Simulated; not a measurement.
# MnGa5Gd2, r2SCAN: a self-consistent calculation at fixed positions

Program: an electronic-structure code (development build), plane waves with its own PAW datasets. The cell is a crystal's, with a point defect. It was generated, and needn't be a real material.

## Input

Lengths are in Å, energies in eV and positions fractional. Keys for the starting density, mixing and convergence are left out.

```yaml
crystal:
  lattice:
    - [0.002358, 4.498554, 4.47246]
    - [4.497578, 0.01845, 4.456368]
    - [4.519562, 4.504446, -0.003534]
  atoms:
    - { symbol: Mn, position: [0.518739, 0.509193, 0.489316] }
    - { symbol: Ga, position: [0.770635, 0.245151, 0.213845] }
    - { symbol: Ga, position: [0.216095, 0.759971, 0.198912] }
    - { symbol: Ga, position: [0.749815, 0.238722, 0.760188] }
    - { symbol: Ga, position: [0.203554, 0.19654, 0.783909] }
    - { symbol: Ga, position: [0.770804, 0.794139, 0.226638] }
    - { symbol: Gd, position: [0.240815, 0.255381, 0.249284] }
    - { symbol: Gd, position: [0.732379, 0.749844, 0.738961] }
kpoints:
  mp_grid: { grid: [4, 4, 4], shift: [0.0, 0.5, 0.5] }
magnetization:
  spin_polarized: false
scf:
  occupations: { method: cold, width: 0.0196 }
hamiltonian:
  pseudopotentials: { kind: paw }
  xc: r2scan
basis:
  ecutwfc: 500
```

## Result

- Free energy: -41533.0262 eV per cell, -5191.6283 eV per atom (its zero depends on the PAW datasets)
- Energy extrapolated to zero smearing: -41533.0263 eV per cell
- Valence electrons: 116
- k-points at the start of the run: 32
- Spin: not polarised

Electrons near each atom are the smooth valence density's integral over a sphere (radii in Å: Mn 1.40, Ga 1.40, Gd 1.40). The spheres may overlap, only waves up to 11 Å⁻¹ are summed, and the values aren't ionic charges.

| Atom | Electrons |
|---|---|
| Mn 1 | 14.43 |
| Ga 2 | 12.03 |
| Ga 3 | 11.99 |
| Ga 4 | 12.08 |
| Ga 5 | 11.93 |
| Ga 6 | 12.06 |
| Gd 7 | 15.82 |
| Gd 8 | 15.82 |

Long-wave Fourier components of the smooth valence density, as its integral over the cell times exp(-iG·r), in electrons:

| h k l | d, Å | Re | Im |
|---|---|---|---|
| 0 0 1 | 5.195 | -3.21 | -11.5 |
| 1 1 1 | 5.189 | 3.13 | -7.71 |
| 1 0 0 | 5.186 | -5.32 | 13.3 |
| 0 1 0 | 5.161 | -4.99 | -10.3 |
| 0 1 1 | 4.507 | 17.7 | -0.40 |
| 1 0 1 | 4.492 | -2.17 | -6.76 |
| 1 1 0 | 4.466 | -1.18 | -4.84 |
| 1 1 2 | 3.191 | 26.2 | -5.95 |
| 1 0 -1 | 3.179 | 25.2 | -0.13 |
| 1 -1 0 | 3.173 | 23.5 | 2.02 |
| 2 1 1 | 3.172 | 8.95 | -6.94 |
| 1 2 1 | 3.166 | 26.1 | 1.61 |
| 0 1 -1 | 3.163 | 7.31 | -3.12 |
| 0 1 2 | 2.721 | -6.02 | 8.24 |

This state isn't known to be the ground state.
